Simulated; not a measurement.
# PdH3EuDy2Si4, r2SCAN: a self-consistent calculation at fixed positions

Program: an electronic-structure code (development build), plane waves with its own PAW datasets. The cell is a stack of two films. It was generated, and needn't be a real material.

## Input

Lengths are in Å, energies in eV and positions fractional. Keys for the starting density, mixing and convergence are left out.

```yaml
crystal:
  lattice:
    - [3.913499, -0.037957, 0.030663]
    - [-0.039086, 3.94353, 0.041283]
    - [0.092275, 0.120644, 11.64857]
  atoms:
    - { symbol: Pd, position: [0.220508, 0.501897, 0.231037] }
    - { symbol: H, position: [0.738354, 0.491682, 0.233587] }
    - { symbol: H, position: [0.195824, 0.975452, 0.235031] }
    - { symbol: H, position: [0.204755, 0.470666, 0.079094] }
    - { symbol: Eu, position: [0.710921, 0.968981, 0.073737] }
    - { symbol: Dy, position: [0.754326, 0.838407, 0.508822] }
    - { symbol: Dy, position: [0.245622, 0.859791, 0.810132] }
    - { symbol: Si, position: [0.240594, 0.33009, 0.610274] }
    - { symbol: Si, position: [0.765637, 0.340501, 0.913935] }
    - { symbol: Si, position: [0.239228, 0.326595, 0.415556] }
    - { symbol: Si, position: [0.725362, 0.346837, 0.718069] }
kpoints:
  mp_grid: { grid: [5, 5, 2], shift: [0.5, 0.0, 0.0] }
magnetization:
  spin_polarized: false
scf:
  occupations: { method: fermi_dirac }
  lower_state_search: standard
hamiltonian:
  pseudopotentials: { kind: paw }
  xc: r2scan
basis:
  ecutwfc: 500
```

## Result

- Free energy: -39592.3423 eV per cell, -3599.3038 eV per atom (its zero depends on the PAW datasets)
- Energy extrapolated to zero smearing: -39592.0044 eV per cell
- Valence electrons: 94
- k-points at the start of the run: 26
- Spin: not polarised

Electrons near each atom are the smooth valence density's integral over a sphere (radii in Å: Pd 1.40, H 0.66, Eu 1.40, Dy 1.40, Si 1.40). The spheres may overlap, only waves up to 11 Å⁻¹ are summed, and the values aren't ionic charges.

| Atom | Electrons |
|---|---|
| Pd 1 | 17.52 |
| H 2 | 0.60 |
| H 3 | 0.60 |
| H 4 | 0.62 |
| Eu 5 | 14.86 |
| Dy 6 | 17.89 |
| Dy 7 | 17.93 |
| Si 8 | 3.74 |
| Si 9 | 3.72 |
| Si 10 | 3.59 |
| Si 11 | 3.76 |

Long-wave Fourier components of the smooth valence density, as its integral over the cell times exp(-iG·r), in electrons:

| h k l | d, Å | Re | Im |
|---|---|---|---|
| 0 0 1 | 11.646 | 1.90 | -1.99 |
| 0 0 2 | 5.823 | -2.95 | -5.05 |
| 0 1 0 | 3.942 | 10.2 | 19.7 |
| 1 0 0 | 3.913 | 1.06 | -2.78 |
| 0 0 3 | 3.882 | -29.1 | -1.43 |
| 0 1 1 | 3.758 | -3.24 | 11.4 |
| 1 0 1 | 3.727 | -0.56 | -9.13 |
| 0 1 -1 | 3.711 | 11.7 | -21.0 |
| 1 0 -1 | 3.691 | -3.86 | -6.53 |
| 0 1 2 | 3.297 | 14.9 | 4.50 |
| 1 0 2 | 3.272 | 11.0 | 40.7 |
| 0 1 -2 | 3.233 | 21.9 | 3.79 |
| 1 0 -2 | 3.224 | -17.5 | 37.0 |
| 0 0 4 | 2.911 | 20.1 | -16.7 |

This state isn't known to be the ground state.
